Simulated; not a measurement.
# PrN, r2SCAN: a self-consistent calculation at fixed positions

Program: an electronic-structure code (development build), plane waves with its own PAW datasets. The cell is a known structure type with other elements put in, at an estimated volume. It was generated, and needn't be a real material.

## Input

Lengths are in Å, energies in eV and positions fractional. Keys for the starting density, mixing and convergence are left out.

```yaml
crystal:
  lattice:
    - [0.0, 2.5342595, 2.5342595]
    - [2.5342595, 0.0, 2.5342595]
    - [2.5342595, 2.5342595, 0.0]
  atoms:
    - { symbol: Pr, position: [0.0, 0.0, 0.0], spin: 2.0 }
    - { symbol: "N", position: [0.5, 0.5, 0.5] }
kpoints:
  mp_grid: { grid: [6, 6, 6], shift: [0.0, 0.0, 0.0] }
magnetization:
  spin_polarized: true
scf:
  occupations: { method: fermi_dirac, width: 0.0457 }
hamiltonian:
  pseudopotentials: { kind: paw }
  xc: r2scan
basis:
  ecutwfc: 500
```

## Result

- Free energy: -7336.7407 eV per cell, -3668.3704 eV per atom (its zero depends on the PAW datasets)
- Energy extrapolated to zero smearing: -7336.7379 eV per cell
- Valence electrons: 18
- k-points at the start of the run: 112 (the crystal's symmetry wasn't imposed)
- Spin: collinear
- Total spin moment of the cell: about 1.9 μB

Electrons near each atom are the smooth valence density's integral over a sphere (radii in Å: Pr 1.40, N 1.02). The spheres may overlap, only waves up to 11 Å⁻¹ are summed, and the values aren't ionic charges. The spin moments are the program's own, from other spheres that don't overlap.

| Atom | Electrons | Spin moment, μB |
|---|---|---|
| Pr 1 | 10.52 | 1.85 |
| N 2 | 4.84 | -0.12 |

Long-wave Fourier components of the smooth valence density, as its integral over the cell times exp(-iG·r), in electrons:

| h k l | d, Å | Re | Im |
|---|---|---|---|
| 0 0 1 | 2.926 | 1.99 | 0.00 |
| 0 1 0 | 2.926 | 1.96 | 0.00 |
| 1 0 0 | 2.926 | 1.96 | 0.00 |
| 1 1 1 | 2.926 | 1.96 | 0.00 |
| 0 1 1 | 2.534 | 7.28 | 0.00 |
| 1 0 1 | 2.534 | 7.28 | 0.00 |
| 1 1 0 | 2.534 | 7.28 | 0.00 |
| 0 1 -1 | 1.792 | 3.21 | 0.00 |
| 1 0 -1 | 1.792 | 3.21 | 0.00 |
| 1 1 2 | 1.792 | 3.21 | 0.00 |
| 1 2 1 | 1.792 | 3.18 | 0.00 |
| 1 -1 0 | 1.792 | 3.18 | 0.00 |
| 2 1 1 | 1.792 | 3.18 | 0.00 |
| 0 1 2 | 1.528 | -0.35 | 0.00 |

This state isn't known to be the ground state. An open f shell has many self-consistent states, and a run often ends in a higher one.
